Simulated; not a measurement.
# F2Mo, PBE with spin-orbit coupling: a self-consistent calculation at fixed positions

Program: an electronic-structure code (development build), plane waves with its own PAW datasets. The cell is a known structure type with other elements put in, at an estimated volume. It was generated, and needn't be a real material.

## Input

Lengths are in Å, energies in eV and positions fractional. Keys for the starting density, mixing and convergence are left out.

```yaml
crystal:
  lattice:
    - [0.0, 0.0, 3.677127]
    - [2.581832, 0.0, 0.0]
    - [1.290916, 3.873215, -1.838563]
  atoms:
    - { symbol: F, position: [0.353, 0.647, 0.706] }
    - { symbol: F, position: [0.647, 0.353, 0.294] }
    - { symbol: Mo, position: [0.0, 0.0, 0.0], spin: 2, spin_axis: [0.28831, 0.86503, -0.41062] }
kpoints:
  mp_grid: { grid: [5, 7, 5], shift: [0.0, 0.5, 0.5] }
magnetization:
  noncollinear: true
  spin_orbit: true
scf:
  occupations: { method: fermi_dirac, width: 0.0226 }
hamiltonian:
  pseudopotentials: { kind: paw_fr }
  xc: pbe
basis:
  ecutwfc: 420
```

## Result

- Free energy: -6570.8130 eV per cell, -2190.2710 eV per atom (its zero depends on the PAW datasets)
- Energy extrapolated to zero smearing: -6570.8120 eV per cell
- Valence electrons: 28
- k-points at the start of the run: 88
- Spin: spinor wavefunctions
- Total spin moment of the cell: about (0.1, 2.1, 0.0) μB

Electrons near each atom are the smooth valence density's integral over a sphere (radii in Å: F 0.96, Mo 1.40). The spheres may overlap, only waves up to 11 Å⁻¹ are summed, and the values aren't ionic charges. The spin moments are the program's own, under a smooth weight round each atom that overlaps its neighbours', so an atom can show some of a neighbour's spin and they needn't add up to the total.

| Atom | Electrons | Spin moment (x, y, z), μB |
|---|---|---|
| F 1 | 6.65 | 0.01, 0.17, 0.00 |
| F 2 | 6.65 | 0.01, 0.17, 0.00 |
| Mo 3 | 12.23 | 0.08, 1.43, -0.01 |

Long-wave Fourier components of the smooth valence density, as its integral over the cell times exp(-iG·r), in electrons:

| h k l | d, Å | Re | Im |
|---|---|---|---|
| 0 0 1 | 3.873 | 6.12 | 0.00 |
| 1 0 0 | 3.322 | 1.59 | 0.00 |
| 1 0 -1 | 3.322 | 1.59 | 0.00 |
| 0 1 0 | 2.449 | 0.11 | 0.00 |
| 0 1 1 | 2.449 | 0.11 | 0.00 |
| 1 0 1 | 2.113 | 12.9 | 0.00 |
| 1 0 -2 | 2.113 | 12.9 | 0.00 |
| 1 1 0 | 2.113 | 13.2 | 0.00 |
| 1 -1 -1 | 2.113 | 13.2 | 0.00 |
| 0 0 2 | 1.937 | -2.18 | 0.00 |
| 1 1 1 | 1.855 | 1.80 | 0.00 |
| 1 -1 0 | 1.855 | 1.80 | 0.00 |
| 1 1 -1 | 1.855 | 1.80 | 0.00 |
| 1 -1 -2 | 1.855 | 1.80 | 0.00 |

This state isn't known to be the ground state.
